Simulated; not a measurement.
# H4Ti2Fe2, PBE: a self-consistent calculation at fixed positions

Program: an electronic-structure code (development build), plane waves with its own PAW datasets. The cell matches entry 1525207 of the Crystallography Open Database, at 1.034 times its volume per atom.

## Input

Lengths are in Å, energies in eV and positions fractional. Keys for the starting density, mixing and convergence are left out.

```yaml
crystal:
  lattice:
    - [4.76067, 0.0, 0.0]
    - [-0.582939, 4.713639, 0.0]
    - [0.0, 0.0, 2.866716]
  atoms:
    - { symbol: H, position: [0.0, 0.0, 0.0] }
    - { symbol: Ti, position: [0.274, 0.231, 0.5] }
    - { symbol: Ti, position: [0.726, 0.769, 0.5] }
    - { symbol: H, position: [0.5, 0.0, 0.0] }
    - { symbol: H, position: [0.0, 0.5, 0.5] }
    - { symbol: H, position: [0.5, 0.5, 0.0] }
    - { symbol: Fe, position: [0.2, 0.736, 0.0] }
    - { symbol: Fe, position: [0.8, 0.264, 0.0] }
kpoints:
  mp_grid: { grid: [4, 4, 6], shift: [0.0, 0.5, 0.5] }
magnetization:
  spin_polarized: false
scf:
  occupations: { method: fermi_dirac }
  lower_state_search: "off"
hamiltonian:
  pseudopotentials: { kind: paw }
  xc: pbe
basis:
  ecutwfc: 420
```

## Result

- Free energy: -14025.6920 eV per cell, -1753.2115 eV per atom (its zero depends on the PAW datasets)
- Energy extrapolated to zero smearing: -14025.5941 eV per cell
- Valence electrons: 60
- k-points at the start of the run: 24
- Spin: not polarised

Electrons near each atom are the smooth valence density's integral over a sphere (radii in Å: H 0.66, Ti 1.40, Fe 1.40). The spheres may overlap, only waves up to 11 Å⁻¹ are summed, and the values aren't ionic charges.

| Atom | Electrons |
|---|---|
| H 1 | 0.75 |
| Ti 2 | 11.05 |
| Ti 3 | 11.05 |
| H 4 | 0.70 |
| H 5 | 0.68 |
| H 6 | 0.68 |
| Fe 7 | 16.04 |
| Fe 8 | 16.04 |

Long-wave Fourier components of the smooth valence density, as its integral over the cell times exp(-iG·r), in electrons:

| h k l | d, Å | Re | Im |
|---|---|---|---|
| 1 0 0 | 4.725 | 5.71 | 0.00 |
| 0 1 0 | 4.714 | -0.14 | 0.00 |
| 1 -1 0 | 3.563 | -8.54 | 0.00 |
| 1 1 0 | 3.149 | 6.59 | 0.00 |
| 0 0 1 | 2.867 | 9.54 | 0.00 |
| 1 0 1 | 2.451 | 6.95 | 0.00 |
| 1 0 -1 | 2.451 | 6.95 | 0.00 |
| 0 1 1 | 2.449 | -2.14 | 0.00 |
| 0 1 -1 | 2.449 | -2.14 | 0.00 |
| 2 0 0 | 2.362 | -24.9 | 0.00 |
| 0 2 0 | 2.357 | -28.4 | 0.00 |
| 1 -1 1 | 2.233 | -27.6 | 0.00 |
| 1 -1 -1 | 2.233 | -27.6 | 0.00 |
| 2 -1 0 | 2.224 | -13.9 | 0.00 |

This state isn't known to be the ground state.
